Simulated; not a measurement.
# Cu3Y3Cd3, r2SCAN: a self-consistent calculation at fixed positions

Program: an electronic-structure code (development build), plane waves with its own PAW datasets. The cell is a known structure type with other elements put in, then strained and with its atoms displaced. It was generated, and needn't be a real material.

## Input

Lengths are in Å, energies in eV and positions fractional. Keys for the starting density, mixing and convergence are left out.

```yaml
crystal:
  lattice:
    - [3.57907, 6.278049, -0.076638]
    - [-3.567474, 6.271354, -0.019715]
    - [-0.034878, -0.034086, 4.409958]
  atoms:
    - { symbol: Cu, position: [0.305009, 0.312428, 0.46975] }
    - { symbol: Cu, position: [0.628132, 0.700348, 0.520284] }
    - { symbol: "Y", position: [0.572726, 0.406168, 0.918496] }
    - { symbol: "Y", position: [0.405268, 0.988992, 0.996416] }
    - { symbol: "Y", position: [0.005077, 0.619819, 0.991803] }
    - { symbol: Cu, position: [0.026037, 0.965909, 0.01723] }
    - { symbol: Cd, position: [0.30514, 0.736482, 0.405644] }
    - { symbol: Cd, position: [0.744228, 0.003742, 0.503249] }
    - { symbol: Cd, position: [0.97645, 0.208118, 0.501809] }
kpoints:
  mp_grid: { grid: [3, 3, 4], shift: [0.5, 0.5, 0.0] }
magnetization:
  spin_polarized: false
scf:
  occupations: { method: fermi_dirac }
  lower_state_search: "off"
hamiltonian:
  pseudopotentials: { kind: paw }
  xc: r2scan
basis:
  ecutwfc: 500
```

## Result

- Free energy: -56278.3973 eV per cell, -6253.1553 eV per atom (its zero depends on the PAW datasets)
- Energy extrapolated to zero smearing: -56278.2922 eV per cell
- Valence electrons: 150
- k-points at the start of the run: 19
- Spin: not polarised

Electrons near each atom are the smooth valence density's integral over a sphere (radii in Å: Cu 1.40, Y 1.40, Cd 1.40). The spheres may overlap, only waves up to 11 Å⁻¹ are summed, and the values aren't ionic charges.

| Atom | Electrons |
|---|---|
| Cu 1 | 18.42 |
| Cu 2 | 18.71 |
| Y 3 | 8.75 |
| Y 4 | 8.80 |
| Y 5 | 8.79 |
| Cu 6 | 18.65 |
| Cd 7 | 19.08 |
| Cd 8 | 18.87 |
| Cd 9 | 18.84 |

Long-wave Fourier components of the smooth valence density, as its integral over the cell times exp(-iG·r), in electrons:

| h k l | d, Å | Re | Im |
|---|---|---|---|
| 1 1 0 | 6.274 | 16.1 | -3.99 |
| 1 0 0 | 6.214 | 3.74 | -4.44 |
| 0 1 0 | 6.205 | 21.3 | 6.14 |
| 0 0 1 | 4.409 | -41.5 | -7.28 |
| 1 1 -1 | 3.634 | 11.6 | 13.2 |
| 1 0 -1 | 3.633 | 31.7 | -4.52 |
| 2 1 0 | 3.612 | 20.7 | -3.44 |
| 1 2 0 | 3.607 | 26.8 | 13.9 |
| 0 1 1 | 3.605 | 11.0 | 4.18 |
| 0 1 -1 | 3.584 | -0.42 | 9.62 |
| 1 1 1 | 3.582 | 13.6 | 1.59 |
| 1 -1 0 | 3.573 | 24.6 | 25.4 |
| 1 0 1 | 3.560 | 3.55 | -7.67 |
| 2 2 0 | 3.137 | 3.19 | -17.1 |

This state isn't known to be the ground state.
